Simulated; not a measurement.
# Ca2C2N4, PBE: a self-consistent calculation at fixed positions

Program: an electronic-structure code (development build), plane waves with its own PAW datasets. The cell is a slab in vacuum. It was generated, and needn't be a real material.

## Input

Lengths are in Å, energies in eV and positions fractional. Keys for the starting density, mixing and convergence are left out.

```yaml
crystal:
  lattice:
    - [3.732203, 0.0, 0.0]
    - [1.776326, -5.075649, 0.0]
    - [0.0, 0.0, 14.54251]
  atoms:
    - { symbol: Ca, position: [0.679572, 0.865769, 0.179625] }
    - { symbol: Ca, position: [0.228398, 0.751894, 0.394474] }
    - { symbol: C, position: [0.368352, 0.461871, 0.06726] }
    - { symbol: C, position: [0.972331, 0.323058, 0.281949] }
    - { symbol: "N", position: [0.509978, 0.213985, 0.041063] }
    - { symbol: "N", position: [0.057892, 0.072937, 0.262757] }
    - { symbol: "N", position: [0.245575, 0.715362, 0.082421] }
    - { symbol: "N", position: [0.840249, 0.554274, 0.303126] }
kpoints:
  mp_grid: { grid: [5, 4, 1], shift: [0.0, 0.5, 0.0] }
magnetization:
  spin_polarized: false
scf:
  occupations: { method: fermi_dirac }
  lower_state_search: "off"
hamiltonian:
  pseudopotentials: { kind: paw }
  xc: pbe
basis:
  ecutwfc: 420
```

## Result

- Free energy: -5672.9848 eV per cell, -709.1231 eV per atom (its zero depends on the PAW datasets)
- Energy extrapolated to zero smearing: -5672.8961 eV per cell
- Valence electrons: 48
- k-points at the start of the run: 10
- Spin: not polarised

Electrons near each atom are the smooth valence density's integral over a sphere (radii in Å: Ca 1.40, C 1.06, N 1.02). The spheres may overlap, only waves up to 11 Å⁻¹ are summed, and the values aren't ionic charges.

| Atom | Electrons |
|---|---|
| Ca 1 | 8.50 |
| Ca 2 | 8.35 |
| C 3 | 4.71 |
| C 4 | 5.02 |
| N 5 | 4.91 |
| N 6 | 5.17 |
| N 7 | 5.06 |
| N 8 | 5.37 |

Long-wave Fourier components of the smooth valence density, as its integral over the cell times exp(-iG·r), in electrons:

| h k l | d, Å | Re | Im |
|---|---|---|---|
| 0 0 1 | 14.543 | 6.60 | -33.2 |
| 0 0 2 | 7.271 | -6.18 | -2.30 |
| 0 1 0 | 5.076 | 0.82 | 9.41 |
| 0 0 3 | 4.848 | 6.47 | -6.13 |
| 0 1 1 | 4.792 | 8.16 | -6.17 |
| 0 1 -1 | 4.792 | -6.38 | -2.35 |
| 0 1 2 | 4.162 | -5.10 | -4.13 |
| 0 1 -2 | 4.162 | -2.54 | 2.93 |
| 0 0 4 | 3.636 | -0.84 | -6.90 |
| 1 0 0 | 3.523 | 0.97 | -3.52 |
| 0 1 3 | 3.506 | 0.93 | -1.27 |
| 0 1 -3 | 3.506 | -14.9 | -9.31 |
| 1 1 0 | 3.483 | 3.27 | 1.75 |
| 1 0 1 | 3.424 | -7.36 | -2.96 |

This state isn't known to be the ground state.
